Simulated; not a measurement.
# B2Lu, a composed functional: a self-consistent calculation at fixed positions

Program: an electronic-structure code (development build), plane waves with its own PAW datasets. The cell is strained, with displaced atoms. It was generated, and needn't be a real material.

## Input

Lengths are in Å, energies in eV and positions fractional. Keys for the starting density, mixing and convergence are left out.

```yaml
crystal:
  lattice:
    - [3.341731, -0.028219, -0.053176]
    - [-1.695304, 2.793722, 0.050013]
    - [-0.060747, 0.0309, 3.829824]
  atoms:
    - { symbol: B, position: [0.332204, 0.657093, 0.496908] }
    - { symbol: B, position: [0.710148, 0.310963, 0.463515] }
    - { symbol: Lu, position: [0.973451, 0.9276, 0.981153] }
kpoints:
  mp_grid: { grid: [6, 6, 5], shift: [0.5, 0.0, 0.5] }
magnetization:
  spin_polarized: false
scf:
  occupations: { method: fermi_dirac }
  lower_state_search: "off"
hamiltonian:
  pseudopotentials: { kind: paw }
  xc: { exchange: { slater: 0.69, rpbe: 0.31 }, correlation: pbesol }
basis:
  ecutwfc: 420
```

## Result

- Free energy: -14829.5945 eV per cell, -4943.1982 eV per atom (its zero depends on the PAW datasets)
- Energy extrapolated to zero smearing: -14829.5755 eV per cell
- Valence electrons: 31
- k-points at the start of the run: 90
- Spin: not polarised

Electrons near each atom are the smooth valence density's integral over a sphere (radii in Å: B 1.15, Lu 1.40). The spheres may overlap, only waves up to 11 Å⁻¹ are summed, and the values aren't ionic charges.

| Atom | Electrons |
|---|---|
| B 1 | 2.96 |
| B 2 | 2.98 |
| Lu 3 | 23.15 |

Long-wave Fourier components of the smooth valence density, as the integral over the cell of the density times exp(-iG·r), in electrons:

| h k l | d, Å | Re | Im |
|---|---|---|---|
| 0 0 1 | 3.828 | 15.6 | 1.84 |
| 1 -1 0 | 2.885 | 14.4 | -4.38 |
| 1 0 0 | 2.842 | 15.5 | 2.90 |
| 0 1 0 | 2.779 | 13.6 | 7.11 |
| 1 -1 -1 | 2.344 | 14.5 | -6.16 |
| 1 0 -1 | 2.302 | 14.6 | 0.58 |
| 0 1 1 | 2.266 | 12.4 | 7.75 |
| 1 -1 1 | 2.265 | 14.7 | -2.46 |
| 1 0 1 | 2.262 | 14.2 | 3.93 |
| 0 1 -1 | 2.232 | 13.9 | 4.55 |
| 0 0 2 | 1.914 | 12.3 | 2.97 |
| 2 -1 0 | 1.670 | 10.2 | -1.32 |
| 1 -2 0 | 1.632 | 7.40 | -6.65 |
| 1 -1 -2 | 1.622 | 8.16 | -4.74 |

This state isn't known to be the ground state.
